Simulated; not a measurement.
# WCl6, a composed functional: a self-consistent calculation at fixed positions

Program: an electronic-structure code (development build), plane waves with its own PAW datasets. The cell is strained, with displaced atoms. It was generated, and needn't be a real material.

## Input

Lengths are in Å, energies in eV and positions fractional. Keys for the starting density, mixing and convergence are left out.

```yaml
crystal:
  lattice:
    - [2.90217, 5.103401, -0.190575]
    - [-3.158505, 5.251395, -0.111859]
    - [-3.144949, 1.640326, 5.466912]
  atoms:
    - { symbol: W, position: [0.988205, 0.992439, 0.030655] }
    - { symbol: Cl, position: [0.404231, 0.822266, 0.262262] }
    - { symbol: Cl, position: [0.786622, 0.128361, 0.245982] }
    - { symbol: Cl, position: [0.072741, 0.519172, 0.242816] }
    - { symbol: Cl, position: [0.613455, 0.156451, 0.752305] }
    - { symbol: Cl, position: [0.214147, 0.88226, 0.760558] }
    - { symbol: Cl, position: [0.897737, 0.459913, 0.765348] }
kpoints:
  mp_grid: { grid: [4, 4, 4], shift: [0.5, 0.5, 0.5] }
magnetization:
  spin_polarized: false
scf:
  occupations: { method: fermi_dirac }
  lower_state_search: "off"
hamiltonian:
  pseudopotentials: { kind: paw }
  xc: { exchange: { pbe: 0.36, b88: 0.64 }, correlation: lda }
basis:
  ecutwfc: 420
```

## Result

- Free energy: -17100.2453 eV per cell, -2442.8922 eV per atom (its zero depends on the PAW datasets)
- Energy extrapolated to zero smearing: -17100.2446 eV per cell
- Valence electrons: 56
- k-points at the start of the run: 32
- Spin: not polarised

Electrons near each atom are the smooth valence density's integral over a sphere (radii in Å: W 1.40, Cl 1.28). The spheres may overlap, only waves up to 11 Å⁻¹ are summed, and the values aren't ionic charges.

| Atom | Electrons |
|---|---|
| W 1 | 12.77 |
| Cl 2 | 6.29 |
| Cl 3 | 6.42 |
| Cl 4 | 6.24 |
| Cl 5 | 6.31 |
| Cl 6 | 6.26 |
| Cl 7 | 6.26 |

Long-wave Fourier components of the smooth valence density, as its integral over the cell times exp(-iG·r), in electrons:

| h k l | d, Å | Re | Im |
|---|---|---|---|
| 0 0 1 | 5.469 | 11.8 | -1.92 |
| 0 1 1 | 5.071 | 13.8 | -0.82 |
| 1 1 0 | 5.013 | 13.1 | -0.40 |
| 1 0 0 | 4.809 | 13.4 | 1.93 |
| 0 1 0 | 4.488 | 12.2 | 0.01 |
| 1 0 -1 | 4.446 | 12.1 | 3.08 |
| 1 1 1 | 4.259 | 11.5 | 0.24 |
| 1 1 -1 | 3.309 | 5.64 | 1.85 |
| 0 1 2 | 3.244 | 4.71 | -2.03 |
| 1 0 1 | 3.119 | 6.85 | -0.79 |
| 1 2 1 | 3.060 | -1.99 | -1.22 |
| 1 -1 -1 | 3.027 | -4.58 | 1.40 |
| 2 1 0 | 2.931 | -2.08 | 1.18 |
| 1 0 -2 | 2.831 | 3.80 | 2.45 |

This state isn't known to be the ground state.
